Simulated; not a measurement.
# K4Sc2, PBE: a self-consistent calculation at fixed positions

Program: an electronic-structure code (development build), plane waves with its own PAW datasets. The cell is a known structure type with other elements put in, then strained and with its atoms displaced. It was generated, and needn't be a real material.

## Input

Lengths are in Å, energies in eV and positions fractional. Keys for the starting density, mixing and convergence are left out.

```yaml
crystal:
  lattice:
    - [3.326303, 5.784228, 0.299533]
    - [3.523169, -5.898003, -0.318565]
    - [0.020071, -0.376704, -7.171799]
  atoms:
    - { symbol: K, position: [0.674153, 0.329701, 0.752935] }
    - { symbol: K, position: [0.32787, 0.694854, 0.260289] }
    - { symbol: Sc, position: [0.350548, 0.675865, 0.785481] }
    - { symbol: Sc, position: [0.661062, 0.32776, 0.238357] }
    - { symbol: K, position: [0.017898, 0.043876, 0.989516] }
    - { symbol: K, position: [0.00617, 0.017292, 0.479304] }
kpoints:
  mp_grid: { grid: [3, 3, 3], shift: [0.5, 0.0, 0.0] }
magnetization:
  spin_polarized: false
scf:
  occupations: { method: cold, width: 0.0758 }
  lower_state_search: "off"
hamiltonian:
  pseudopotentials: { kind: paw }
  xc: pbe
basis:
  ecutwfc: 420
```

## Result

- Free energy: -10417.5109 eV per cell, -1736.2518 eV per atom (its zero depends on the PAW datasets)
- Energy extrapolated to zero smearing: -10417.5075 eV per cell
- Valence electrons: 58
- k-points at the start of the run: 14
- Spin: not polarised

Electrons near each atom are the smooth valence density's integral over a sphere (radii in Å: K 1.40, Sc 1.40). The spheres may overlap, only waves up to 11 Å⁻¹ are summed, and the values aren't ionic charges.

| Atom | Electrons |
|---|---|
| K 1 | 7.85 |
| K 2 | 7.85 |
| Sc 3 | 9.24 |
| Sc 4 | 9.24 |
| K 5 | 7.84 |
| K 6 | 7.83 |

Long-wave Fourier components of the smooth valence density, as its integral over the cell times exp(-iG·r), in electrons:

| h k l | d, Å | Re | Im |
|---|---|---|---|
| 0 0 1 | 7.142 | 2.58 | -0.70 |
| 0 1 0 | 5.987 | -0.04 | -2.27 |
| 1 0 0 | 5.816 | -2.42 | -0.69 |
| 1 -1 0 | 5.814 | -3.22 | 1.29 |
| 1 -1 -1 | 4.761 | 2.85 | 0.55 |
| 0 1 1 | 4.722 | -3.49 | -1.67 |
| 1 0 -1 | 4.625 | -2.85 | -0.22 |
| 0 1 -1 | 4.465 | 1.03 | 0.61 |
| 1 0 1 | 4.403 | 0.33 | -1.65 |
| 1 -1 1 | 4.294 | -4.45 | 1.97 |
| 0 0 2 | 3.571 | -13.3 | 5.16 |
| 1 1 0 | 3.423 | 35.2 | -4.48 |
| 1 -2 0 | 3.422 | 34.9 | 4.73 |
| 2 -1 0 | 3.326 | 35.0 | 0.31 |

This state isn't known to be the ground state.
